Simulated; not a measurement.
# Ir4Cm2, PBE: a self-consistent calculation at fixed positions

Program: an electronic-structure code (development build), plane waves with its own PAW datasets. The cell is a known structure type with other elements put in, at an estimated volume. It was generated, and needn't be a real material.

## Input

Lengths are in Å, energies in eV and positions fractional. Keys for the starting density, mixing and convergence are left out.

```yaml
crystal:
  lattice:
    - [0.0, 3.740937, 3.740937]
    - [3.740937, 0.0, 3.740937]
    - [3.740937, 3.740937, 0.0]
  atoms:
    - { symbol: Ir, position: [0.625, 0.625, 0.625] }
    - { symbol: Ir, position: [0.125, 0.625, 0.625] }
    - { symbol: Ir, position: [0.625, 0.625, 0.125] }
    - { symbol: Ir, position: [0.625, 0.125, 0.625] }
    - { symbol: Cm, position: [0.0, 0.0, 0.0] }
    - { symbol: Cm, position: [0.25, 0.25, 0.25] }
kpoints:
  mp_grid: { grid: [4, 4, 4], shift: [0.0, 0.0, 0.0] }
magnetization:
  spin_polarized: false
scf:
  occupations: { method: methfessel_paxton, width: 0.011 }
  lower_state_search: "off"
hamiltonian:
  pseudopotentials: { kind: paw }
  xc: pbe
basis:
  ecutwfc: 420
```

## Result

- Free energy: -80125.4559 eV per cell, -13354.2426 eV per atom (its zero depends on the PAW datasets)
- Energy extrapolated to zero smearing: -80125.4557 eV per cell
- Valence electrons: 104
- k-points at the start of the run: 8
- Spin: not polarised

Electrons near each atom are the smooth valence density's integral over a sphere (radii in Å: Ir 1.40, Cm 1.40). The spheres may overlap, only waves up to 11 Å⁻¹ are summed, and the values aren't ionic charges.

| Atom | Electrons |
|---|---|
| Ir 1 | 16.20 |
| Ir 2 | 16.20 |
| Ir 3 | 16.20 |
| Ir 4 | 16.20 |
| Cm 5 | 15.61 |
| Cm 6 | 15.61 |

Long-wave Fourier components of the smooth valence density, as its integral over the cell times exp(-iG·r), in electrons:

| h k l | d, Å | Re | Im |
|---|---|---|---|
| 1 1 1 | 4.320 | -5.40 | -5.40 |
| 0 1 0 | 4.320 | -5.40 | 5.40 |
| 1 0 0 | 4.320 | -5.40 | 5.40 |
| 0 0 1 | 4.320 | -5.40 | 5.40 |
| 1 2 1 | 2.645 | 16.4 | 0.00 |
| 2 1 1 | 2.645 | 16.4 | 0.00 |
| 1 1 2 | 2.645 | 16.4 | 0.00 |
| 1 -1 0 | 2.645 | 16.4 | 0.00 |
| 0 1 -1 | 2.645 | 16.4 | 0.00 |
| 1 0 -1 | 2.645 | 16.4 | 0.00 |
| 2 2 1 | 2.256 | 16.5 | -16.5 |
| 0 1 2 | 2.256 | 16.5 | 16.5 |
| 0 2 1 | 2.256 | 16.5 | 16.5 |
| 1 0 2 | 2.256 | 16.5 | 16.5 |

This state isn't known to be the ground state.
